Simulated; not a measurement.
# Pt3In3Gd3, PBE: a self-consistent calculation at fixed positions

Program: an electronic-structure code (development build), plane waves with its own PAW datasets. The cell is strained, with displaced atoms. It was generated, and needn't be a real material.

## Input

Lengths are in Å, energies in eV and positions fractional. Keys for the starting density, mixing and convergence are left out.

```yaml
crystal:
  lattice:
    - [3.914446, 6.848993, -0.115963]
    - [-3.713799, 6.733149, -0.141988]
    - [0.013461, -0.077031, 3.987828]
  atoms:
    - { symbol: Pt, position: [0.988706, 0.986159, 0.491647] }
    - { symbol: In, position: [0.25938, 0.73086, 0.986611] }
    - { symbol: In, position: [0.784459, 0.004959, 0.065581] }
    - { symbol: In, position: [0.988278, 0.219251, 0.960103] }
    - { symbol: Gd, position: [0.585354, 0.415609, 0.592386] }
    - { symbol: Gd, position: [0.416784, 0.980594, 0.462591] }
    - { symbol: Gd, position: [0.034985, 0.610093, 0.49059] }
    - { symbol: Pt, position: [0.336143, 0.316156, 0.995499] }
    - { symbol: Pt, position: [0.630281, 0.676782, 0.998062] }
kpoints:
  mp_grid: { grid: [3, 3, 5], shift: [0.0, 0.0, 0.5] }
magnetization:
  spin_polarized: false
scf:
  occupations: { method: fermi_dirac }
  lower_state_search: "off"
hamiltonian:
  pseudopotentials: { kind: paw }
  xc: pbe
basis:
  ecutwfc: 420
```

## Result

- Free energy: -82343.6252 eV per cell, -9149.2917 eV per atom (its zero depends on the PAW datasets)
- Energy extrapolated to zero smearing: -82342.3491 eV per cell
- Valence electrons: 147
- k-points at the start of the run: 23
- Spin: not polarised

Electrons near each atom are the smooth valence density's integral over a sphere (radii in Å: Pt 1.40, In 1.40, Gd 1.40). The spheres may overlap, only waves up to 11 Å⁻¹ are summed, and the values aren't ionic charges.

| Atom | Electrons |
|---|---|
| Pt 1 | 17.41 |
| In 2 | 11.69 |
| In 3 | 11.88 |
| In 4 | 11.60 |
| Gd 5 | 15.96 |
| Gd 6 | 15.88 |
| Gd 7 | 15.91 |
| Pt 8 | 16.92 |
| Pt 9 | 17.00 |

Long-wave Fourier components of the smooth valence density, as its integral over the cell times exp(-iG·r), in electrons:

| h k l | d, Å | Re | Im |
|---|---|---|---|
| 1 1 0 | 6.785 | 11.7 | 4.29 |
| 1 0 0 | 6.735 | -1.97 | -3.60 |
| 0 1 0 | 6.564 | 4.48 | 4.86 |
| 0 0 1 | 3.986 | 4.24 | 2.54 |
| 2 1 0 | 3.943 | 22.1 | 25.3 |
| 1 2 0 | 3.840 | 11.0 | -6.81 |
| 1 -1 0 | 3.813 | 15.8 | -0.08 |
| 1 1 -1 | 3.496 | -8.81 | -14.4 |
| 1 0 -1 | 3.449 | -10.0 | 4.05 |
| 0 1 -1 | 3.445 | -13.7 | 6.56 |
| 1 0 1 | 3.412 | -11.3 | -2.91 |
| 2 2 0 | 3.393 | 3.87 | 0.88 |
| 1 1 1 | 3.380 | -0.35 | 2.93 |
| 0 1 1 | 3.369 | -2.57 | -16.5 |

This state isn't known to be the ground state.
